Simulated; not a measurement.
# CsP2S7, r2SCAN: a self-consistent calculation at fixed positions

Program: an electronic-structure code (development build), plane waves with its own PAW datasets. The cell is a crystal's, with a point defect. It was generated, and needn't be a real material.

## Input

Lengths are in Å, energies in eV and positions fractional. Keys for the starting density, mixing and convergence are left out.

```yaml
crystal:
  lattice:
    - [4.427923, 4.834608, -0.036319]
    - [4.383466, -4.794619, 0.042748]
    - [0.907775, 0.059566, -6.826689]
  atoms:
    - { symbol: Cs, position: [0.899818, 0.103509, 0.000404] }
    - { symbol: P, position: [0.933332, 0.670695, 0.576521] }
    - { symbol: P, position: [0.382904, 0.087428, 0.429728] }
    - { symbol: S, position: [0.657165, 0.616579, 0.738073] }
    - { symbol: S, position: [0.345978, 0.314831, 0.266428] }
    - { symbol: S, position: [0.848888, 0.549875, 0.319013] }
    - { symbol: S, position: [0.461212, 0.133427, 0.657599] }
    - { symbol: S, position: [0.111638, 0.499073, 0.721154] }
    - { symbol: S, position: [0.473467, 0.829659, 0.292803] }
    - { symbol: S, position: [0.013539, 0.008887, 0.518947] }
kpoints:
  mp_grid: { grid: [3, 3, 3], shift: [0.5, 0.0, 0.0] }
magnetization:
  spin_polarized: false
scf:
  occupations: { method: fermi_dirac }
  lower_state_search: "off"
hamiltonian:
  pseudopotentials: { kind: paw }
  xc: r2scan
basis:
  ecutwfc: 500
```

## Result

- Free energy: -13545.0845 eV per cell, -1354.5085 eV per atom (its zero depends on the PAW datasets)
- Energy extrapolated to zero smearing: -13544.9114 eV per cell
- Valence electrons: 61
- k-points at the start of the run: 14
- Spin: not polarised

Electrons near each atom are the smooth valence density's integral over a sphere (radii in Å: Cs 1.40, P 1.39, S 1.32). The spheres may overlap, only waves up to 11 Å⁻¹ are summed, and the values aren't ionic charges.

| Atom | Electrons |
|---|---|
| Cs 1 | 6.69 |
| P 2 | 5.48 |
| P 3 | 6.21 |
| S 4 | 5.27 |
| S 5 | 5.56 |
| S 6 | 5.20 |
| S 7 | 5.74 |
| S 8 | 5.38 |
| S 9 | 5.22 |
| S 10 | 5.27 |

Long-wave Fourier components of the smooth valence density, as its integral over the cell times exp(-iG·r), in electrons:

| h k l | d, Å | Re | Im |
|---|---|---|---|
| 0 0 1 | 6.827 | -13.5 | 0.47 |
| 1 0 0 | 6.492 | 2.46 | 1.40 |
| 0 1 0 | 6.447 | 2.16 | -2.08 |
| 1 0 1 | 4.982 | -0.40 | 9.08 |
| 0 1 1 | 4.902 | -1.42 | -6.70 |
| 1 -1 0 | 4.814 | 3.80 | -4.68 |
| 0 1 -1 | 4.499 | 0.96 | -0.49 |
| 1 0 -1 | 4.469 | 4.29 | -0.20 |
| 1 1 0 | 4.368 | -9.89 | -1.34 |
| 1 -1 1 | 3.965 | 0.70 | 10.8 |
| 1 1 1 | 3.920 | 5.59 | 0.17 |
| 1 -1 -1 | 3.904 | 0.03 | 11.6 |
| 1 1 -1 | 3.478 | 10.5 | -0.68 |
| 0 0 2 | 3.413 | -5.78 | -0.79 |

This state isn't known to be the ground state.
